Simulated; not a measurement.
# SnLuPd2, PBE with spin-orbit coupling: a self-consistent calculation at fixed positions

Program: an electronic-structure code (development build), plane waves with its own PAW datasets. The cell is strained, with displaced atoms. It was generated, and needn't be a real material.

## Input

Lengths are in Å, energies in eV and positions fractional. Keys for the starting density, mixing and convergence are left out.

```yaml
crystal:
  lattice:
    - [-0.054855, 3.277658, 3.270707]
    - [3.19351, -0.032415, 3.248268]
    - [3.212975, 3.274684, -0.051881]
  atoms:
    - { symbol: Sn, position: [0.553709, 0.48184, 0.478644] }
    - { symbol: Lu, position: [0.947681, 0.006357, 0.03709] }
    - { symbol: Pd, position: [0.18862, 0.250106, 0.299042] }
    - { symbol: Pd, position: [0.751596, 0.79446, 0.736099] }
kpoints:
  mp_grid: { grid: [5, 5, 5], shift: [0.0, 0.0, 0.5] }
magnetization:
  noncollinear: true
  spin_orbit: true
scf:
  occupations: { method: fermi_dirac, width: 0.0339 }
hamiltonian:
  pseudopotentials: { kind: paw_fr }
  xc: pbe
basis:
  ecutwfc: 420
```

## Result

- Free energy: -34728.0106 eV per cell, -8682.0027 eV per atom (its zero depends on the PAW datasets)
- Energy extrapolated to zero smearing: -34728.0078 eV per cell
- Valence electrons: 75
- k-points at the start of the run: 63
- Spin: spinor wavefunctions, with every site's spin moment under 0.01 μB

Electrons near each atom are the smooth valence density's integral over a sphere (radii in Å: Sn 1.40, Lu 1.40, Pd 1.40). The spheres may overlap, only waves up to 11 Å⁻¹ are summed, and the values aren't ionic charges.

| Atom | Electrons |
|---|---|
| Sn 1 | 12.56 |
| Lu 2 | 23.14 |
| Pd 3 | 17.55 |
| Pd 4 | 17.52 |

Long-wave Fourier components of the smooth valence density, as its integral over the cell times exp(-iG·r), in electrons:

| h k l | d, Å | Re | Im |
|---|---|---|---|
| 1 0 0 | 3.806 | 14.5 | 10.5 |
| 0 0 1 | 3.801 | 3.87 | -5.19 |
| 0 1 0 | 3.771 | 13.4 | -2.40 |
| 1 1 1 | 3.721 | 5.84 | 2.16 |
| 1 0 1 | 3.292 | 1.72 | -2.00 |
| 1 1 0 | 3.285 | 2.38 | 2.09 |
| 0 1 1 | 3.230 | 1.79 | 3.43 |
| 0 1 -1 | 2.336 | 37.6 | 2.11 |
| 1 0 -1 | 2.330 | 33.8 | 9.76 |
| 1 -1 0 | 2.318 | 36.1 | 8.31 |
| 2 1 1 | 2.315 | 35.8 | 4.94 |
| 1 1 2 | 2.293 | 37.6 | -5.28 |
| 1 2 1 | 2.277 | 36.8 | -3.05 |
| 1 1 -1 | 1.994 | 13.4 | 9.25 |

This state isn't known to be the ground state.
